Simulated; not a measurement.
# O8H4P2Cs2, r2SCAN: a self-consistent calculation at fixed positions

Program: an electronic-structure code (development build), plane waves with its own PAW datasets. The cell matches entry 1530363 of the Crystallography Open Database, at 0.975 times its volume per atom.

## Input

Lengths are in Å, energies in eV and positions fractional. Keys for the starting density, mixing and convergence are left out.

```yaml
crystal:
  lattice:
    - [7.844049, 0.0, 0.0]
    - [0.0, 6.32818, 0.0]
    - [-1.473416, 0.0, 4.608478]
  atoms:
    - { symbol: O, position: [0.3222, 0.75, 0.8447] }
    - { symbol: O, position: [0.6778, 0.25, 0.1553] }
    - { symbol: H, position: [0.348, 0.75, 0.195] }
    - { symbol: H, position: [0.652, 0.25, 0.805] }
    - { symbol: P, position: [0.237, 0.75, 0.5293] }
    - { symbol: P, position: [0.763, 0.25, 0.4707] }
    - { symbol: O, position: [0.3898, 0.75, 0.3874] }
    - { symbol: O, position: [0.6102, 0.25, 0.6126] }
    - { symbol: H, position: [0.0, 0.5, 0.5] }
    - { symbol: H, position: [0.0, 0.0, 0.5] }
    - { symbol: O, position: [0.1266, 0.554, 0.4178] }
    - { symbol: O, position: [0.8734, 0.054, 0.5822] }
    - { symbol: O, position: [0.8734, 0.446, 0.5822] }
    - { symbol: O, position: [0.1266, 0.946, 0.4178] }
    - { symbol: Cs, position: [0.26569, 0.25, 0.0354] }
    - { symbol: Cs, position: [0.73431, 0.75, 0.9646] }
kpoints:
  mp_grid: { grid: [3, 3, 4], shift: [0.5, 0.0, 0.0] }
magnetization:
  spin_polarized: false
scf:
  occupations: { method: fermi_dirac, width: 0.0856 }
  lower_state_search: "off"
hamiltonian:
  pseudopotentials: { kind: paw }
  xc: r2scan
basis:
  ecutwfc: 500
```

## Result

- Free energy: -17512.2607 eV per cell, -1094.5163 eV per atom (its zero depends on the PAW datasets)
- Energy extrapolated to zero smearing: -17512.2607 eV per cell
- Valence electrons: 80
- k-points at the start of the run: 14
- Spin: not polarised

Electrons near each atom are the smooth valence density's integral over a sphere (radii in Å: O 0.95, H 0.66, P 1.39, Cs 1.40). The spheres may overlap, only waves up to 11 Å⁻¹ are summed, and the values aren't ionic charges.

| Atom | Electrons |
|---|---|
| O 1 | 5.99 |
| O 2 | 5.99 |
| H 3 | 1.30 |
| H 4 | 1.30 |
| P 5 | 10.38 |
| P 6 | 10.38 |
| O 7 | 6.17 |
| O 8 | 6.17 |
| H 9 | 0.77 |
| H 10 | 0.77 |
| O 11 | 6.01 |
| O 12 | 6.01 |
| O 13 | 6.01 |
| O 14 | 6.01 |
| Cs 15 | 6.69 |
| Cs 16 | 6.69 |

Long-wave Fourier components of the smooth valence density, as its integral over the cell times exp(-iG·r), in electrons:

| h k l | d, Å | Re | Im |
|---|---|---|---|
| 1 0 0 | 7.471 | 2.15 | 0.00 |
| 1 1 0 | 4.829 | 18.0 | 0.00 |
| 1 -1 0 | 4.829 | -18.0 | 0.00 |
| 0 0 1 | 4.609 | -16.9 | 0.00 |
| 1 0 -1 | 4.598 | -6.29 | 0.00 |
| 2 0 0 | 3.736 | -16.9 | 0.00 |
| 0 1 1 | 3.725 | -0.16 | 0.00 |
| 0 1 -1 | 3.725 | 0.16 | 0.00 |
| 1 1 -1 | 3.720 | -16.7 | 0.00 |
| 1 -1 -1 | 3.720 | 16.7 | 0.00 |
| 1 0 1 | 3.478 | -16.5 | 0.00 |
| 2 0 -1 | 3.463 | -0.73 | 0.00 |
| 2 1 0 | 3.217 | -9.61 | 0.00 |
| 2 -1 0 | 3.217 | 9.61 | 0.00 |

This state isn't known to be the ground state.
